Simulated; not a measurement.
# Bi8Rh4, PBEsol: a self-consistent calculation at fixed positions

Program: an electronic-structure code (development build), plane waves with its own PAW datasets. The cell matches entry 2101560 of the Crystallography Open Database, at 1.048 times its volume per atom.

## Input

Lengths are in Å, energies in eV and positions fractional. Keys for the starting density, mixing and convergence are left out.

```yaml
crystal:
  lattice:
    - [6.84871682, 0.0, 0.0]
    - [-1.94294125, 6.8707875, 0.0]
    - [-1.33636818, -2.27830797, 6.67414208]
  atoms:
    - { symbol: Bi, position: [0.24723, 0.68827, 0.00784] }
    - { symbol: Bi, position: [0.75277, 0.31173, 0.99216] }
    - { symbol: Bi, position: [0.23212, 0.16575, 0.95263] }
    - { symbol: Bi, position: [0.76788, 0.83425, 0.04737] }
    - { symbol: Bi, position: [0.27644, 0.06318, 0.48397] }
    - { symbol: Bi, position: [0.72356, 0.93682, 0.51603] }
    - { symbol: Bi, position: [0.25658, 0.54572, 0.46177] }
    - { symbol: Bi, position: [0.74342, 0.45428, 0.53823] }
    - { symbol: Rh, position: [0.45646, 0.90388, 0.78148], spin: 1.0 }
    - { symbol: Rh, position: [0.54354, 0.09612, 0.21852], spin: 1.0 }
    - { symbol: Rh, position: [0.45738, 0.46189, 0.78452], spin: 1.0 }
    - { symbol: Rh, position: [0.54262, 0.53811, 0.21548], spin: 1.0 }
kpoints:
  mp_grid: { grid: [3, 3, 3], shift: [0.5, 0.5, 0.0] }
magnetization:
  spin_polarized: true
scf:
  occupations: { method: fermi_dirac }
hamiltonian:
  pseudopotentials: { kind: paw }
  xc: pbesol
basis:
  ecutwfc: 420
```

## Result

- Free energy: -123293.4299 eV per cell, -10274.4525 eV per atom (its zero depends on the PAW datasets)
- Energy extrapolated to zero smearing: -123293.3663 eV per cell
- Valence electrons: 188
- k-points at the start of the run: 14
- Spin: collinear, with every site's spin moment under 0.01 μB

Electrons near each atom are the smooth valence density's integral over a sphere (radii in Å: Bi 1.40, Rh 1.40). The spheres may overlap, only waves up to 11 Å⁻¹ are summed, and the values aren't ionic charges.

| Atom | Electrons |
|---|---|
| Bi 1 | 12.83 |
| Bi 2 | 12.83 |
| Bi 3 | 12.82 |
| Bi 4 | 12.82 |
| Bi 5 | 12.79 |
| Bi 6 | 12.79 |
| Bi 7 | 12.83 |
| Bi 8 | 12.83 |
| Rh 9 | 16.25 |
| Rh 10 | 16.25 |
| Rh 11 | 16.26 |
| Rh 12 | 16.26 |

Long-wave Fourier components of the smooth valence density, as its integral over the cell times exp(-iG·r), in electrons:

| h k l | d, Å | Re | Im |
|---|---|---|---|
| 0 0 1 | 6.674 | 12.3 | 0.00 |
| 0 1 0 | 6.502 | -2.26 | 0.00 |
| 1 0 0 | 6.337 | -60.7 | 0.00 |
| 0 1 -1 | 5.660 | 3.17 | 0.00 |
| 1 -1 0 | 5.570 | 0.79 | 0.00 |
| 1 0 -1 | 5.394 | -16.8 | 0.00 |
| 1 -1 1 | 4.353 | -3.84 | 0.00 |
| 1 -1 -1 | 4.204 | 3.32 | 0.00 |
| 1 1 -1 | 4.101 | -5.02 | 0.00 |
| 1 0 1 | 4.071 | 8.19 | 0.00 |
| 0 1 1 | 4.049 | -0.62 | 0.00 |
| 1 1 0 | 3.926 | 4.19 | 0.00 |
| 0 1 -2 | 3.457 | -2.00 | 0.00 |
| 1 -2 0 | 3.393 | 9.00 | 0.00 |

This state isn't known to be the ground state.
